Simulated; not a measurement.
# Zn2Al4O8, PBE: a self-consistent calculation at fixed positions

Program: an electronic-structure code (development build), plane waves with its own PAW datasets. The cell is strained, with displaced atoms. It was generated, and needn't be a real material.

## Input

Lengths are in Å, energies in eV and positions fractional. Keys for the starting density, mixing and convergence are left out.

```yaml
crystal:
  lattice:
    - [0.019497, 4.030282, 4.15788]
    - [4.269546, 0.121915, 4.055462]
    - [4.342208, 4.000526, 0.049253]
  atoms:
    - { symbol: Zn, position: [0.1371, 0.107268, 0.108727] }
    - { symbol: Zn, position: [0.895445, 0.846353, 0.895664] }
    - { symbol: Al, position: [0.500785, 0.489268, 0.514045] }
    - { symbol: Al, position: [0.004642, 0.513024, 0.480992] }
    - { symbol: Al, position: [0.485852, 0.51432, 0.008698] }
    - { symbol: Al, position: [0.472436, 0.030651, 0.481545] }
    - { symbol: O, position: [0.279022, 0.281713, 0.253664] }
    - { symbol: O, position: [0.285363, 0.728729, 0.743335] }
    - { symbol: O, position: [0.26888, 0.262294, 0.701806] }
    - { symbol: O, position: [0.74126, 0.312339, 0.729732] }
    - { symbol: O, position: [0.718732, 0.255254, 0.269181] }
    - { symbol: O, position: [0.750533, 0.73256, 0.728672] }
    - { symbol: O, position: [0.254474, 0.697308, 0.275461] }
    - { symbol: O, position: [0.753967, 0.742045, 0.282399] }
kpoints:
  mp_grid: { grid: [4, 4, 4], shift: [0.0, 0.5, 0.0] }
magnetization:
  spin_polarized: false
scf:
  occupations: { method: fermi_dirac }
  lower_state_search: "off"
hamiltonian:
  pseudopotentials: { kind: paw }
  xc: pbe
basis:
  ecutwfc: 420
```

## Result

- Free energy: -13342.1674 eV per cell, -953.0120 eV per atom (its zero depends on the PAW datasets)
- Energy extrapolated to zero smearing: -13342.1674 eV per cell
- Valence electrons: 84
- k-points at the start of the run: 32
- Spin: not polarised

Electrons near each atom are the smooth valence density's integral over a sphere (radii in Å: Zn 1.40, Al 1.40, O 0.95). The spheres may overlap, only waves up to 11 Å⁻¹ are summed, and the values aren't ionic charges.

| Atom | Electrons |
|---|---|
| Zn 1 | 11.70 |
| Zn 2 | 11.92 |
| Al 3 | 3.39 |
| Al 4 | 4.15 |
| Al 5 | 3.76 |
| Al 6 | 3.84 |
| O 7 | 5.94 |
| O 8 | 5.84 |
| O 9 | 5.86 |
| O 10 | 5.82 |
| O 11 | 5.79 |
| O 12 | 5.76 |
| O 13 | 5.90 |
| O 14 | 5.85 |

Long-wave Fourier components of the smooth valence density, as the integral over the cell of the density times exp(-iG·r), in electrons:

| h k l | d, Å | Re | Im |
|---|---|---|---|
| 1 1 1 | 4.816 | -2.32 | -0.70 |
| 1 0 0 | 4.784 | 7.54 | -1.55 |
| 0 0 1 | 4.729 | 6.94 | -0.55 |
| 0 1 0 | 4.622 | 3.65 | 1.98 |
| 0 1 1 | 4.295 | 1.52 | 0.19 |
| 1 1 0 | 4.080 | -0.29 | 2.77 |
| 1 0 1 | 3.952 | 2.56 | -0.58 |
| 1 0 -1 | 2.978 | 17.3 | -1.66 |
| 1 1 2 | 2.942 | -17.6 | 0.18 |
| 1 2 1 | 2.938 | -18.6 | -4.35 |
| 2 1 1 | 2.894 | -17.3 | 0.60 |
| 1 -1 0 | 2.876 | 17.0 | -4.97 |
| 0 1 -1 | 2.786 | 17.2 | 3.19 |
| 1 2 2 | 2.574 | -10.5 | -1.96 |

This state isn't known to be the ground state.
